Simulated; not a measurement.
# YFe2O5, r2SCAN +U: a self-consistent calculation at fixed positions

Program: an electronic-structure code (development build), plane waves with its own PAW datasets. The cell is a crystal's, with a point defect. It was generated, and needn't be a real material.

## Input

Lengths are in Å, energies in eV and positions fractional. Keys for the starting density, mixing and convergence are left out.

```yaml
crystal:
  lattice:
    - [3.980754, -0.002669, 0.006423]
    - [-0.002659, 3.967387, -3.6e-05]
    - [0.012363, -7.0e-05, 7.704433]
  atoms:
    - { symbol: "Y", position: [0.059991, 0.970283, 0.50869], spin: 0.0 }
    - { symbol: Fe, position: [0.481088, 0.553265, 0.291293], spin: 4.0 }
    - { symbol: Fe, position: [0.468488, 0.496366, 0.752587], spin: 4.0 }
    - { symbol: O, position: [0.487802, 0.453915, 0.975626], spin: 0.0 }
    - { symbol: O, position: [0.490238, 0.005268, 0.322254], spin: 0.0 }
    - { symbol: O, position: [0.486904, 0.044934, 0.664971], spin: 0.0 }
    - { symbol: O, position: [0.038229, 0.492229, 0.284959], spin: 0.0 }
    - { symbol: O, position: [0.033764, 0.584837, 0.679692], spin: 0.0 }
kpoints:
  mp_grid: { grid: [5, 5, 3], shift: [0.0, 0.5, 0.5] }
magnetization:
  spin_polarized: true
scf:
  occupations: { method: fermi_dirac, width: 0.031 }
hamiltonian:
  pseudopotentials: { kind: paw }
  xc: r2scan
  hubbard:
    projectors: atomic
    sites: [{ species: Fe, l: d, u_eff: 5.06 }]
    double_counting: amf
basis:
  ecutwfc: 500
```

## Result

- Free energy: -15678.0699 eV per cell, -1959.7587 eV per atom (its zero depends on the PAW datasets)
- Energy extrapolated to zero smearing: -15678.0699 eV per cell
- Valence electrons: 73
- k-points at the start of the run: 38
- Spin: collinear
- Total spin moment of the cell: about 3.0 μB

Electrons near each atom are the smooth valence density's integral over a sphere (radii in Å: Y 1.40, Fe 1.40, O 0.95). The spheres may overlap, only waves up to 11 Å⁻¹ are summed, and the values aren't ionic charges. The spin moments are the program's own, from other spheres that don't overlap.

| Atom | Electrons | Spin moment, μB |
|---|---|---|
| Y 1 | 9.17 | 0.00 |
| Fe 2 | 15.88 | 0.52 |
| Fe 3 | 16.21 | 0.66 |
| O 4 | 5.47 | 0.82 |
| O 5 | 5.72 | 0.14 |
| O 6 | 5.74 | 0.13 |
| O 7 | 5.66 | 0.28 |
| O 8 | 5.77 | 0.10 |

Long-wave Fourier components of the smooth valence density, as its integral over the cell times exp(-iG·r), in electrons:

| h k l | d, Å | Re | Im |
|---|---|---|---|
| 0 0 1 | 7.704 | -16.5 | 1.30 |
| 1 0 0 | 3.981 | -23.8 | -10.1 |
| 0 1 0 | 3.967 | -22.1 | 4.44 |
| 0 0 2 | 3.852 | -25.4 | 5.13 |
| 1 0 1 | 3.541 | -5.03 | 2.52 |
| 1 0 -1 | 3.532 | -7.02 | 4.17 |
| 0 1 -1 | 3.527 | -12.4 | -2.96 |
| 0 1 1 | 3.527 | -6.84 | -4.68 |
| 1 -1 0 | 2.812 | 11.7 | 1.06 |
| 1 1 0 | 2.808 | 13.7 | 5.27 |
| 1 0 2 | 2.773 | 18.7 | -5.54 |
| 1 0 -2 | 2.764 | 18.2 | 11.5 |
| 0 1 -2 | 2.764 | 22.3 | 2.73 |
| 0 1 2 | 2.764 | 21.3 | -9.92 |

A later search on this cell and these settings reached a state 2.4 meV per atom lower, so the state above isn't the ground state.
